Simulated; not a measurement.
# YO8V2Cs3, r2SCAN: a self-consistent calculation at fixed positions

Program: an electronic-structure code (development build), plane waves with its own PAW datasets. The cell is a known structure type with other elements put in, then strained and with its atoms displaced. It was generated, and needn't be a real material.

## Input

Lengths are in Å, energies in eV and positions fractional. Keys for the starting density, mixing and convergence are left out.

```yaml
crystal:
  lattice:
    - [6.233457, -0.044358, -0.02589]
    - [-3.155144, 5.557958, 0.066791]
    - [-0.033509, 0.080473, 8.150919]
  atoms:
    - { symbol: "Y", position: [0.99476, 0.992461, 0.502996] }
    - { symbol: O, position: [0.650313, 0.350189, 0.023387] }
    - { symbol: O, position: [0.340449, 0.651032, 0.959407] }
    - { symbol: V, position: [0.671737, 0.322289, 0.252083] }
    - { symbol: V, position: [0.328277, 0.667377, 0.756712] }
    - { symbol: Cs, position: [0.993823, 0.007331, 0.988895] }
    - { symbol: O, position: [0.356267, 0.196733, 0.338281] }
    - { symbol: O, position: [0.816701, 0.160487, 0.312368] }
    - { symbol: O, position: [0.829637, 0.64832, 0.33805] }
    - { symbol: O, position: [0.191803, 0.357162, 0.678296] }
    - { symbol: O, position: [0.168603, 0.82708, 0.658475] }
    - { symbol: O, position: [0.636899, 0.805891, 0.669521] }
    - { symbol: Cs, position: [0.661681, 0.323427, 0.706992] }
    - { symbol: Cs, position: [0.34665, 0.669863, 0.296946] }
kpoints:
  mp_grid: { grid: [4, 3, 3], shift: [0.0, 0.0, 0.5] }
magnetization:
  spin_polarized: false
scf:
  occupations: { method: fermi_dirac }
  lower_state_search: "off"
hamiltonian:
  pseudopotentials: { kind: paw }
  xc: r2scan
basis:
  ecutwfc: 500
```

## Result

- Free energy: -31315.7880 eV per cell, -2236.8420 eV per atom (its zero depends on the PAW datasets)
- Energy extrapolated to zero smearing: -31315.7880 eV per cell
- Valence electrons: 112
- k-points at the start of the run: 19
- Spin: not polarised

Electrons near each atom are the smooth valence density's integral over a sphere (radii in Å: Y 1.40, O 0.95, V 1.40, Cs 1.40). The spheres may overlap, only waves up to 11 Å⁻¹ are summed, and the values aren't ionic charges.

| Atom | Electrons |
|---|---|
| Y 1 | 8.73 |
| O 2 | 5.55 |
| O 3 | 5.70 |
| V 4 | 13.25 |
| V 5 | 13.78 |
| Cs 6 | 6.68 |
| O 7 | 5.63 |
| O 8 | 5.70 |
| O 9 | 5.60 |
| O 10 | 5.63 |
| O 11 | 5.66 |
| O 12 | 5.67 |
| Cs 13 | 6.73 |
| Cs 14 | 6.72 |

Long-wave Fourier components of the smooth valence density, as its integral over the cell times exp(-iG·r), in electrons:

| h k l | d, Å | Re | Im |
|---|---|---|---|
| 0 0 1 | 8.150 | -11.4 | 1.33 |
| 0 1 0 | 5.535 | -5.67 | 0.01 |
| 1 -1 0 | 5.464 | -2.75 | 0.69 |
| 1 0 0 | 5.399 | -6.45 | 0.26 |
| 0 1 1 | 4.621 | -28.2 | -2.35 |
| 1 -1 -1 | 4.574 | 11.6 | 1.05 |
| 0 1 -1 | 4.538 | 11.9 | -0.50 |
| 1 0 1 | 4.506 | 13.5 | 0.11 |
| 1 -1 1 | 4.503 | -25.1 | 3.08 |
| 1 0 -1 | 4.496 | -28.5 | 0.23 |
| 0 0 2 | 4.075 | -22.8 | 2.38 |
| 0 1 2 | 3.312 | 15.2 | 0.27 |
| 1 -1 -2 | 3.293 | 16.4 | -3.01 |
| 1 0 2 | 3.256 | 13.0 | -1.23 |

This state isn't known to be the ground state.
